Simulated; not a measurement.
# Ag2Se4Al, PBE with spin-orbit coupling: a self-consistent calculation at fixed positions

Program: an electronic-structure code (development build), plane waves with its own PAW datasets. The cell is a crystal's, with a point defect. It was generated, and needn't be a real material.

## Input

Lengths are in Å, energies in eV and positions fractional. Keys for the starting density, mixing and convergence are left out.

```yaml
crystal:
  lattice:
    - [0.013668, 5.862925, -0.033221]
    - [5.954169, 0.013668, -0.057334]
    - [3.03566, 2.968277, -5.459259]
  atoms:
    - { symbol: Ag, position: [0.992735, 0.99961, 0.996063] }
    - { symbol: Ag, position: [0.709833, 0.209366, 0.547675] }
    - { symbol: Se, position: [0.386081, 0.39163, 0.75473] }
    - { symbol: Se, position: [0.631114, 0.115748, 0.239563] }
    - { symbol: Se, position: [0.886775, 0.797834, 0.72675] }
    - { symbol: Se, position: [0.155398, 0.621274, 0.239221] }
    - { symbol: Al, position: [0.464929, 0.476718, 0.035511] }
kpoints:
  mp_grid: { grid: [4, 4, 4], shift: [0.5, 0.0, 0.0] }
magnetization:
  noncollinear: true
  spin_orbit: true
scf:
  occupations: { method: fermi_dirac }
hamiltonian:
  pseudopotentials: { kind: paw_fr }
  xc: pbe
basis:
  ecutwfc: 420
```

## Result

- Free energy: -37600.8130 eV per cell, -5371.5447 eV per atom (its zero depends on the PAW datasets)
- Energy extrapolated to zero smearing: -37600.7062 eV per cell
- Valence electrons: 105
- k-points at the start of the run: 32
- Spin: spinor wavefunctions, with every site's spin moment under 0.01 μB

Electrons near each atom are the smooth valence density's integral over a sphere (radii in Å: Ag 1.40, Se 1.40, Al 1.40). The spheres may overlap, only waves up to 11 Å⁻¹ are summed, and the values aren't ionic charges.

| Atom | Electrons |
|---|---|
| Ag 1 | 18.07 |
| Ag 2 | 18.04 |
| Se 3 | 15.00 |
| Se 4 | 14.99 |
| Se 5 | 14.85 |
| Se 6 | 15.03 |
| Al 7 | 2.37 |

Long-wave Fourier components of the smooth valence density, as its integral over the cell times exp(-iG·r), in electrons:

| h k l | d, Å | Re | Im |
|---|---|---|---|
| 0 0 1 | 5.413 | 2.67 | 4.81 |
| 0 1 1 | 5.259 | 10.5 | 7.72 |
| 1 0 1 | 5.179 | 10.7 | -15.2 |
| 0 1 0 | 5.175 | 12.4 | -11.0 |
| 1 0 0 | 5.131 | 8.99 | 14.7 |
| 1 1 1 | 4.186 | 3.52 | -6.26 |
| 1 -1 0 | 4.168 | -0.59 | -1.56 |
| 1 1 2 | 3.346 | 33.8 | -43.1 |
| 1 -1 -1 | 3.311 | 15.1 | -38.4 |
| 1 -1 1 | 3.294 | 33.4 | 41.7 |
| 1 1 0 | 3.278 | 24.7 | 51.9 |
| 0 1 2 | 3.112 | 16.8 | -16.2 |
| 1 0 2 | 3.088 | 20.6 | 12.0 |
| 0 1 -1 | 3.060 | 7.99 | 14.2 |

This state isn't known to be the ground state.
